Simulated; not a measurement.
# K2La2Zn2Te6, r2SCAN: a self-consistent calculation at fixed positions

Program: an electronic-structure code (development build), plane waves with its own PAW datasets. The cell is a known structure type with other elements put in, then strained and with its atoms displaced. It was generated, and needn't be a real material.

## Input

Lengths are in Å, energies in eV and positions fractional. Keys for the starting density, mixing and convergence are left out.

```yaml
crystal:
  lattice:
    - [4.386276, 0.04139, 0.111062]
    - [2.117317, -7.695293, 0.095247]
    - [-0.295879, 0.05776, -12.225178]
  atoms:
    - { symbol: K, position: [0.733442, 0.511907, 0.76043] }
    - { symbol: K, position: [0.262901, 0.492058, 0.253474] }
    - { symbol: La, position: [0.020291, 0.979051, 0.006114] }
    - { symbol: La, position: [0.011844, 0.999621, 0.505205] }
    - { symbol: Zn, position: [0.425306, 0.087766, 0.756215] }
    - { symbol: Zn, position: [0.511646, 0.919715, 0.247308] }
    - { symbol: Te, position: [0.383223, 0.276836, 0.931911] }
    - { symbol: Te, position: [0.602072, 0.733434, 0.425734] }
    - { symbol: Te, position: [0.650963, 0.72328, 0.074944] }
    - { symbol: Te, position: [0.356199, 0.26189, 0.566419] }
    - { symbol: Te, position: [0.028249, 0.895689, 0.757869] }
    - { symbol: Te, position: [0.916568, 0.10665, 0.25698] }
kpoints:
  mp_grid: { grid: [4, 3, 2], shift: [0.0, 0.5, 0.5] }
magnetization:
  spin_polarized: false
scf:
  occupations: { method: fermi_dirac }
  lower_state_search: "off"
hamiltonian:
  pseudopotentials: { kind: paw }
  xc: r2scan
basis:
  ecutwfc: 500
```

## Result

- Free energy: -64249.8412 eV per cell, -5354.1534 eV per atom (its zero depends on the PAW datasets)
- Energy extrapolated to zero smearing: -64249.8412 eV per cell
- Valence electrons: 160
- k-points at the start of the run: 12
- Spin: not polarised

Electrons near each atom are the smooth valence density's integral over a sphere (radii in Å: K 1.40, La 1.40, Zn 1.40, Te 1.40). The spheres may overlap, only waves up to 11 Å⁻¹ are summed, and the values aren't ionic charges.

| Atom | Electrons |
|---|---|
| K 1 | 7.80 |
| K 2 | 7.81 |
| La 3 | 8.16 |
| La 4 | 8.20 |
| Zn 5 | 11.28 |
| Zn 6 | 11.33 |
| Te 7 | 14.21 |
| Te 8 | 14.25 |
| Te 9 | 14.28 |
| Te 10 | 14.25 |
| Te 11 | 14.30 |
| Te 12 | 14.30 |

Long-wave Fourier components of the smooth valence density, as its integral over the cell times exp(-iG·r), in electrons:

| h k l | d, Å | Re | Im |
|---|---|---|---|
| 0 0 1 | 12.213 | 0.99 | -1.37 |
| 0 1 0 | 7.715 | 37.0 | 0.71 |
| 0 1 -1 | 6.554 | -18.8 | 1.67 |
| 0 1 1 | 6.491 | 15.2 | 1.98 |
| 0 0 2 | 6.107 | -12.6 | 3.37 |
| 0 1 -2 | 4.813 | -14.9 | -0.37 |
| 0 1 2 | 4.764 | -13.8 | -0.72 |
| 1 0 0 | 4.237 | -18.1 | -1.63 |
| 1 1 0 | 4.193 | -13.2 | -0.55 |
| 0 0 3 | 4.071 | -3.20 | -0.67 |
| 1 0 -1 | 4.060 | -14.6 | 0.23 |
| 1 1 -1 | 4.029 | 14.8 | 5.33 |
| 1 0 1 | 3.948 | 15.4 | 6.15 |
| 1 1 1 | 3.906 | -15.1 | 1.79 |

This state isn't known to be the ground state.
